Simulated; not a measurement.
# CoS4Mo2, r2SCAN: a self-consistent calculation at fixed positions

Program: an electronic-structure code (development build), plane waves with its own PAW datasets. The cell is strained, with displaced atoms. It was generated, and needn't be a real material.

## Input

Lengths are in Å, energies in eV and positions fractional. Keys for the starting density, mixing and convergence are left out.

```yaml
crystal:
  lattice:
    - [0.007447, 3.35301, -0.017216]
    - [3.791437, -1.695229, 5.205973]
    - [2.904326, 0.033599, -5.18017]
  atoms:
    - { symbol: Co, position: [0.035908, 0.001261, 0.990007] }
    - { symbol: S, position: [0.380861, 0.719435, 0.029397] }
    - { symbol: S, position: [0.669119, 0.285993, 0.998211] }
    - { symbol: S, position: [0.092617, 0.19273, 0.437034] }
    - { symbol: S, position: [0.870828, 0.784933, 0.561799] }
    - { symbol: Mo, position: [0.231644, 0.511966, 0.294784] }
    - { symbol: Mo, position: [0.754336, 0.489037, 0.690939] }
kpoints:
  mp_grid: { grid: [6, 3, 4], shift: [0.5, 0.5, 0.0] }
magnetization:
  spin_polarized: true
scf:
  occupations: { method: cold, width: 0.0276 }
hamiltonian:
  pseudopotentials: { kind: paw }
  xc: r2scan
basis:
  ecutwfc: 500
```

## Result

- Free energy: -18694.4770 eV per cell, -2670.6396 eV per atom (its zero depends on the PAW datasets)
- Energy extrapolated to zero smearing: -18694.4772 eV per cell
- Valence electrons: 69
- k-points at the start of the run: 36
- Spin: collinear
- Total spin moment of the cell: about 1.8 μB

Electrons near each atom are the smooth valence density's integral over a sphere (radii in Å: Co 1.39, S 1.32, Mo 1.40). The spheres may overlap, only waves up to 11 Å⁻¹ are summed, and the values aren't ionic charges. The spin moments are the program's own, from other spheres that don't overlap.

| Atom | Electrons | Spin moment, μB |
|---|---|---|
| Co 1 | 16.44 | 1.97 |
| S 2 | 5.50 | 0.03 |
| S 3 | 5.59 | 0.03 |
| S 4 | 5.42 | 0.01 |
| S 5 | 5.59 | 0.02 |
| Mo 6 | 12.79 | 0.01 |
| Mo 7 | 12.65 | -0.19 |

Long-wave Fourier components of the smooth valence density, as its integral over the cell times exp(-iG·r), in electrons:

| h k l | d, Å | Re | Im |
|---|---|---|---|
| 0 1 0 | 5.852 | -7.08 | 0.17 |
| 0 0 1 | 5.400 | 8.51 | -0.21 |
| 0 1 -1 | 5.187 | 18.9 | -1.47 |
| 0 1 1 | 3.337 | 15.2 | 0.80 |
| 1 -1 0 | 3.224 | 11.4 | -2.17 |
| 1 0 0 | 3.222 | 14.7 | -1.79 |
| 0 2 -1 | 3.187 | 10.4 | -0.34 |
| 0 1 -2 | 2.966 | 20.4 | -3.29 |
| 1 -1 1 | 2.933 | 21.4 | -0.02 |
| 0 2 0 | 2.926 | 18.4 | -0.73 |
| 1 0 -1 | 2.905 | 20.6 | -3.57 |
| 0 0 2 | 2.700 | 8.23 | -0.22 |
| 1 0 1 | 2.647 | -7.85 | -2.84 |
| 1 -1 -1 | 2.629 | -7.29 | -3.31 |

This state isn't known to be the ground state.
